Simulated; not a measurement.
# Mg2Sb2Ba, RPBE with spin-orbit coupling: a self-consistent calculation at fixed positions

Program: an electronic-structure code (development build), plane waves with its own PAW datasets. The cell is strained, with displaced atoms. It was generated, and needn't be a real material.

## Input

Lengths are in Å, energies in eV and positions fractional. Keys for the starting density, mixing and convergence are left out.

```yaml
crystal:
  lattice:
    - [2.429254, 4.301486, -0.27185]
    - [-2.531569, 4.360557, -0.122919]
    - [-0.252901, -0.387034, 8.246207]
  atoms:
    - { symbol: Mg, position: [0.282513, 0.362771, 0.64053] }
    - { symbol: Mg, position: [0.655469, 0.689866, 0.316261] }
    - { symbol: Sb, position: [0.309795, 0.233672, 0.21901] }
    - { symbol: Sb, position: [0.632447, 0.690609, 0.732538] }
    - { symbol: Ba, position: [0.941796, 0.059652, 0.024409] }
kpoints:
  mp_grid: { grid: [4, 4, 3], shift: [0.5, 0.0, 0.5] }
magnetization:
  noncollinear: true
  spin_orbit: true
scf:
  occupations: { method: fermi_dirac, width: 0.0127 }
hamiltonian:
  pseudopotentials: { kind: paw_fr }
  xc: rpbe
basis:
  ecutwfc: 420
```

## Result

- Free energy: -22809.8636 eV per cell, -4561.9727 eV per atom (its zero depends on the PAW datasets)
- Energy extrapolated to zero smearing: -22809.8636 eV per cell
- Valence electrons: 60
- k-points at the start of the run: 24
- Spin: spinor wavefunctions, with every site's spin moment under 0.01 μB

Electrons near each atom are the smooth valence density's integral over a sphere (radii in Å: Mg 1.40, Sb 1.40, Ba 1.40). The spheres may overlap, only waves up to 11 Å⁻¹ are summed, and the values aren't ionic charges.

| Atom | Electrons |
|---|---|
| Mg 1 | 8.71 |
| Mg 2 | 8.85 |
| Sb 3 | 13.37 |
| Sb 4 | 13.12 |
| Ba 5 | 7.48 |

Long-wave Fourier components of the smooth valence density, as its integral over the cell times exp(-iG·r), in electrons:

| h k l | d, Å | Re | Im |
|---|---|---|---|
| 0 0 1 | 8.208 | -0.25 | -2.36 |
| 0 1 0 | 4.348 | -5.92 | -1.52 |
| 1 1 0 | 4.316 | -20.0 | -7.53 |
| 1 0 0 | 4.245 | -12.8 | -1.39 |
| 0 0 2 | 4.104 | -22.9 | -10.2 |
| 1 1 -1 | 3.976 | 6.48 | -4.77 |
| 1 0 -1 | 3.933 | 13.3 | 2.46 |
| 0 1 1 | 3.855 | -0.01 | -11.2 |
| 0 1 -1 | 3.830 | 19.1 | 2.85 |
| 1 1 1 | 3.681 | 9.29 | 5.13 |
| 1 0 1 | 3.626 | 1.74 | 0.00 |
| 1 1 -2 | 3.123 | 10.3 | 4.15 |
| 1 0 -2 | 3.109 | 28.1 | -0.07 |
| 0 1 2 | 2.996 | -4.03 | -2.44 |

This state isn't known to be the ground state.
